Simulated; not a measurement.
# Na2Eu2As2S8, PBE: a self-consistent calculation at fixed positions

Program: an electronic-structure code (development build), plane waves with its own PAW datasets. The cell is strained, with displaced atoms. It was generated, and needn't be a real material.

## Input

Lengths are in Å, energies in eV and positions fractional. Keys for the starting density, mixing and convergence are left out.

```yaml
crystal:
  lattice:
    - [-10.116925, 0.031605, 0.040533]
    - [0.002035, -4.992766, 3.473461]
    - [-0.029455, 4.975839, 3.448531]
  atoms:
    - { symbol: Na, position: [0.752303, 0.764562, 0.450634] }
    - { symbol: Na, position: [0.260642, 0.406842, 0.77181] }
    - { symbol: Eu, position: [0.483624, 0.023023, 0.024156] }
    - { symbol: Eu, position: [0.998982, 0.019585, 0.033102] }
    - { symbol: As, position: [0.235956, 0.746423, 0.320974] }
    - { symbol: As, position: [0.737173, 0.343525, 0.79623] }
    - { symbol: S, position: [0.433894, 0.624857, 0.195223] }
    - { symbol: S, position: [0.587675, 0.135361, 0.598216] }
    - { symbol: S, position: [0.060926, 0.643118, 0.198137] }
    - { symbol: S, position: [0.930722, 0.161882, 0.585456] }
    - { symbol: S, position: [0.247084, 0.842265, 0.766054] }
    - { symbol: S, position: [0.732399, 0.691122, 0.834629] }
    - { symbol: S, position: [0.704346, 0.306414, 0.136366] }
    - { symbol: S, position: [0.239262, 0.106917, 0.309822] }
kpoints:
  mp_grid: { grid: [2, 3, 3], shift: [0.0, 0.5, 0.0] }
magnetization:
  spin_polarized: false
scf:
  occupations: { method: fermi_dirac }
  lower_state_search: "off"
hamiltonian:
  pseudopotentials: { kind: paw }
  xc: pbe
basis:
  ecutwfc: 420
```

## Result

- Free energy: -37432.0269 eV per cell, -2673.7162 eV per atom (its zero depends on the PAW datasets)
- Energy extrapolated to zero smearing: -37431.1267 eV per cell
- Valence electrons: 130
- k-points at the start of the run: 10
- Spin: not polarised

Electrons near each atom are the smooth valence density's integral over a sphere (radii in Å: Na 1.40, Eu 1.40, As 1.40, S 1.32). The spheres may overlap, only waves up to 11 Å⁻¹ are summed, and the values aren't ionic charges.

| Atom | Electrons |
|---|---|
| Na 1 | 8.35 |
| Na 2 | 8.25 |
| Eu 3 | 14.68 |
| Eu 4 | 14.65 |
| As 5 | 14.73 |
| As 6 | 14.78 |
| S 7 | 5.35 |
| S 8 | 5.48 |
| S 9 | 5.65 |
| S 10 | 5.22 |
| S 11 | 5.27 |
| S 12 | 5.53 |
| S 13 | 5.42 |
| S 14 | 5.41 |

Long-wave Fourier components of the smooth valence density, as its integral over the cell times exp(-iG·r), in electrons:

| h k l | d, Å | Re | Im |
|---|---|---|---|
| 1 0 0 | 10.117 | -1.63 | -0.85 |
| 0 1 0 | 5.699 | 16.6 | 2.50 |
| 0 0 1 | 5.672 | 18.3 | -1.68 |
| 2 0 0 | 5.058 | -20.0 | -4.70 |
| 0 1 -1 | 4.984 | -11.3 | -0.54 |
| 1 1 0 | 4.971 | 19.6 | -2.03 |
| 1 0 1 | 4.969 | -22.0 | -2.31 |
| 1 -1 0 | 4.959 | -15.6 | -7.94 |
| 1 0 -1 | 4.926 | 16.5 | 3.84 |
| 1 -1 1 | 4.482 | -4.05 | -3.13 |
| 1 1 -1 | 4.460 | 3.00 | 0.84 |
| 2 0 1 | 3.794 | 24.2 | -11.8 |
| 2 1 0 | 3.789 | 30.4 | -6.69 |
| 2 -1 0 | 3.777 | 30.6 | 11.1 |

This state isn't known to be the ground state.
